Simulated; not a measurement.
# SF2, PBE: a self-consistent calculation at fixed positions

Program: an electronic-structure code (development build), plane waves with its own PAW datasets. The system is an isolated atom, molecule or cluster in a periodic box.

## Input

Lengths are in Å, energies in eV and positions fractional. Keys for the starting density, mixing and convergence are left out.

```yaml
crystal:
  lattice:
    - [9.619908, 0.0, 0.0]
    - [0.0, 9.619908, 0.0]
    - [0.0, 0.0, 9.619908]
  atoms:
    - { symbol: S, position: [0.5, 0.5, 0.5] }
    - { symbol: F, position: [0.630417497, 0.5, 0.590474598] }
    - { symbol: F, position: [0.369582503, 0.5, 0.590474598] }
kpoints:
  mp_grid: { grid: [1, 1, 1], shift: [0.0, 0.0, 0.0] }
magnetization:
  spin_polarized: false
scf:
  occupations: { method: fermi_dirac }
  lower_state_search: "off"
hamiltonian:
  pseudopotentials: { kind: paw }
  xc: pbe
basis:
  ecutwfc: 420
```

## Result

- Free energy: -2515.8501 eV per cell, -838.6167 eV per atom (its zero depends on the PAW datasets)
- Energy extrapolated to zero smearing: -2515.8501 eV per cell
- Valence electrons: 20
- k-points at the start of the run: 1
- Spin: not polarised

Electrons near each atom are the smooth valence density's integral over a sphere (radii in Å: S 1.32, F 0.96). The spheres may overlap, only waves up to 11 Å⁻¹ are summed, and the values aren't ionic charges.

| Atom | Electrons |
|---|---|
| S 1 | 7.21 |
| F 2 | 6.83 |
| F 3 | 6.83 |

Long-wave Fourier components of the smooth valence density, as its integral over the cell times exp(-iG·r), in electrons:

| h k l | d, Å | Re | Im |
|---|---|---|---|
| 0 0 1 | 9.620 | -17.0 | 7.34 |
| 0 1 0 | 9.620 | -19.0 | 0.00 |
| 1 0 0 | 9.620 | -14.8 | 0.00 |
| 0 1 1 | 6.802 | 16.1 | -7.15 |
| 0 1 -1 | 6.802 | 16.1 | 7.15 |
| 1 0 1 | 6.802 | 12.6 | -4.83 |
| 1 0 -1 | 6.802 | 12.6 | 4.83 |
| 1 1 0 | 6.802 | 14.0 | 0.00 |
| 1 -1 0 | 6.802 | 14.0 | 0.00 |
| 1 1 1 | 5.554 | -12.0 | 4.71 |
| 1 1 -1 | 5.554 | -12.0 | -4.71 |
| 1 -1 1 | 5.554 | -12.0 | 4.71 |
| 1 -1 -1 | 5.554 | -12.0 | -4.71 |
| 0 0 2 | 4.810 | 9.51 | -11.3 |

This state isn't known to be the ground state.
